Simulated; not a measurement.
# B4Au2, PBE with spin-orbit coupling: a self-consistent calculation at fixed positions

Program: an electronic-structure code (development build), plane waves with its own PAW datasets. The cell is a known structure type with other elements put in, at an estimated volume. It was generated, and needn't be a real material.

## Input

Lengths are in Å, energies in eV and positions fractional. Keys for the starting density, mixing and convergence are left out.

```yaml
crystal:
  lattice:
    - [0.0, 3.285845, 0.0]
    - [3.285845, 0.0, 0.0]
    - [1.642923, 1.642923, -5.414357]
  atoms:
    - { symbol: B, position: [0.4167, 0.4167, 0.1666] }
    - { symbol: B, position: [0.1667, 0.6667, 0.6666] }
    - { symbol: B, position: [0.3333, 0.8333, 0.3334] }
    - { symbol: B, position: [0.5833, 0.5833, 0.8334] }
    - { symbol: Au, position: [0.0, 0.0, 0.0] }
    - { symbol: Au, position: [0.75, 0.25, 0.5] }
kpoints:
  mp_grid: { grid: [6, 6, 4], shift: [0.5, 0.5, 0.0] }
magnetization:
  noncollinear: true
  spin_orbit: true
scf:
  occupations: { method: methfessel_paxton, width: 0.0123 }
hamiltonian:
  pseudopotentials: { kind: paw_fr }
  xc: pbe
basis:
  ecutwfc: 420
```

## Result

- Free energy: -26991.2428 eV per cell, -4498.5405 eV per atom (its zero depends on the PAW datasets)
- Energy extrapolated to zero smearing: -26991.2428 eV per cell
- Valence electrons: 50
- k-points at the start of the run: 45
- Spin: spinor wavefunctions, with every site's spin moment under 0.01 μB

Electrons near each atom are the smooth valence density's integral over a sphere (radii in Å: B 1.15, Au 1.40). The spheres may overlap, only waves up to 11 Å⁻¹ are summed, and the values aren't ionic charges.

| Atom | Electrons |
|---|---|
| B 1 | 3.08 |
| B 2 | 3.08 |
| B 3 | 3.08 |
| B 4 | 3.08 |
| Au 5 | 18.09 |
| Au 6 | 18.09 |

Long-wave Fourier components of the smooth valence density, as its integral over the cell times exp(-iG·r), in electrons:

| h k l | d, Å | Re | Im |
|---|---|---|---|
| 0 1 1 | 3.144 | 9.55 | 9.55 |
| 1 0 1 | 3.144 | 9.55 | -9.55 |
| 0 1 0 | 3.144 | 9.55 | -9.55 |
| 1 0 0 | 3.144 | 9.55 | 9.55 |
| 0 0 2 | 2.707 | 19.0 | 0.00 |
| 0 1 2 | 2.430 | 9.38 | -9.38 |
| 0 1 -1 | 2.430 | 9.38 | 9.38 |
| 1 0 2 | 2.430 | 9.38 | 9.38 |
| 1 0 -1 | 2.430 | 9.38 | -9.38 |
| 1 1 0 | 2.135 | 17.0 | 0.00 |
| 1 1 2 | 2.135 | 17.0 | 0.00 |
| 1 -1 1 | 2.135 | 17.0 | 0.00 |
| 1 -1 -1 | 2.135 | 17.0 | 0.00 |
| 0 1 3 | 1.808 | 6.26 | 6.26 |

This state isn't known to be the ground state.
